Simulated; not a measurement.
# SeSb, HSE06 with spin-orbit coupling: a self-consistent calculation at fixed positions

Program: an electronic-structure code (development build), plane waves with its own PAW datasets. The cell is a known structure type with other elements put in, at an estimated volume. It was generated, and needn't be a real material.

## Input

Lengths are in Å, energies in eV and positions fractional. Keys for the starting density, mixing and convergence are left out.

```yaml
crystal:
  lattice:
    - [2.048797, 3.548615, 0.0]
    - [-2.048797, 3.548615, 0.0]
    - [0.0, -2.365743, 3.677024]
  atoms:
    - { symbol: Se, position: [0.0, 0.0, 0.0] }
    - { symbol: Sb, position: [0.5, 0.5, 0.5] }
kpoints:
  mp_grid: { grid: [3, 3, 3], shift: [0, 0, 0] }
magnetization:
  noncollinear: true
  spin_orbit: true
scf:
  occupations: { method: fermi_dirac }
hamiltonian:
  pseudopotentials: { kind: paw_fr }
  xc: hse06
basis:
  ecutwfc: 420
```

## Result

The hybrid ran on the mesh above. Its free energy and density were then corrected to a 5×5×5 mesh, by adding the change that a PBE run showed between the two meshes.

- Free energy: -11956.2781 eV per cell, -5978.1390 eV per atom (its zero depends on the PAW datasets)
- Valence electrons: 31
- k-points at the start of the run: 6
- Spin: spinor wavefunctions, with every site's spin moment under 0.01 μB

Electrons near each atom are the smooth valence density's integral over a sphere (radii in Å: Se 1.40, Sb 1.40). The spheres may overlap, only waves up to 11 Å⁻¹ are summed, and the values aren't ionic charges.

| Atom | Electrons |
|---|---|
| Se 1 | 14.87 |
| Sb 2 | 12.83 |

Long-wave Fourier components of the smooth valence density, as its integral over the cell times exp(-iG·r), in electrons:

| h k l | d, Å | Re | Im |
|---|---|---|---|
| 0 0 1 | 3.677 | 1.94 | 0.00 |
| 0 1 0 | 3.378 | 2.03 | 0.00 |
| 1 1 -1 | 3.378 | 2.03 | 0.00 |
| 1 0 0 | 3.378 | 2.03 | 0.00 |
| 0 1 -1 | 2.984 | 19.5 | 0.00 |
| 1 0 -1 | 2.984 | 19.5 | 0.00 |
| 1 1 0 | 2.984 | 19.5 | 0.00 |
| 0 1 1 | 2.178 | 14.9 | 0.00 |
| 1 0 1 | 2.178 | 14.9 | 0.00 |
| 1 1 -2 | 2.178 | 14.9 | 0.00 |
| 1 -1 0 | 2.049 | 14.0 | 0.00 |
| 1 2 -1 | 2.049 | 14.0 | 0.00 |
| 2 1 -1 | 2.049 | 14.0 | 0.00 |
| 0 1 -2 | 1.874 | 1.80 | 0.00 |

This state isn't known to be the ground state.
